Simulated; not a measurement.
# Ni3Se4Cs2, r2SCAN with spin-orbit coupling: a self-consistent calculation at fixed positions

Program: an electronic-structure code (development build), plane waves with its own PAW datasets. The cell is a known structure type with other elements put in, at an estimated volume. It was generated, and needn't be a real material.

## Input

Lengths are in Å, energies in eV and positions fractional. Keys for the starting density, mixing and convergence are left out.

```yaml
crystal:
  lattice:
    - [-5.53558, 0.0, 3.257123]
    - [5.53558, 0.0, 3.257123]
    - [0.0, 6.932218, 3.257123]
  atoms:
    - { symbol: Ni, position: [0.0, 0.0, 0.0] }
    - { symbol: Se, position: [0.719, 0.049, 0.232] }
    - { symbol: Se, position: [0.281, 0.951, 0.768] }
    - { symbol: Se, position: [0.951, 0.281, 0.768] }
    - { symbol: Se, position: [0.049, 0.719, 0.232] }
    - { symbol: Ni, position: [0.0, 0.5, 0.0] }
    - { symbol: Ni, position: [0.5, 0.0, 0.0] }
    - { symbol: Cs, position: [0.658, 0.658, 0.684] }
    - { symbol: Cs, position: [0.342, 0.342, 0.316] }
kpoints:
  mp_grid: { grid: [4, 4, 3], shift: [0.0, 0.0, 0.5] }
magnetization:
  noncollinear: true
  spin_orbit: true
scf:
  occupations: { method: fermi_dirac }
hamiltonian:
  pseudopotentials: { kind: paw_fr }
  xc: r2scan
basis:
  ecutwfc: 500
```

## Result

- Free energy: -50783.0407 eV per cell, -5642.5601 eV per atom (its zero depends on the PAW datasets)
- Energy extrapolated to zero smearing: -50783.0277 eV per cell
- Valence electrons: 136
- k-points at the start of the run: 17
- Spin: spinor wavefunctions, with every site's spin moment under 0.01 μB

Electrons near each atom are the smooth valence density's integral over a sphere (radii in Å: Ni 1.38, Se 1.40, Cs 1.40). The spheres may overlap, only waves up to 11 Å⁻¹ are summed, and the values aren't ionic charges.

| Atom | Electrons |
|---|---|
| Ni 1 | 17.58 |
| Se 2 | 15.05 |
| Se 3 | 15.05 |
| Se 4 | 15.05 |
| Se 5 | 15.05 |
| Ni 6 | 17.46 |
| Ni 7 | 17.46 |
| Cs 8 | 6.69 |
| Cs 9 | 6.69 |

Long-wave Fourier components of the smooth valence density, as its integral over the cell times exp(-iG·r), in electrons:

| h k l | d, Å | Re | Im |
|---|---|---|---|
| 0 0 1 | 6.932 | 51.8 | 0.00 |
| 1 -1 0 | 5.536 | -31.3 | 0.00 |
| 0 1 0 | 5.204 | 30.9 | 0.00 |
| 0 1 1 | 5.204 | 30.9 | 0.00 |
| 1 0 0 | 5.204 | 30.9 | 0.00 |
| 1 0 1 | 5.204 | 30.9 | 0.00 |
| 1 -1 1 | 4.326 | -22.4 | 0.00 |
| 1 -1 -1 | 4.326 | -22.4 | 0.00 |
| 0 1 2 | 3.568 | 8.35 | 0.00 |
| 0 1 -1 | 3.568 | 8.35 | 0.00 |
| 1 0 2 | 3.568 | 8.35 | 0.00 |
| 1 0 -1 | 3.568 | 8.35 | 0.00 |
| 0 0 2 | 3.466 | -8.10 | 0.00 |
| 1 1 1 | 3.257 | 38.6 | 0.00 |

This state isn't known to be the ground state.
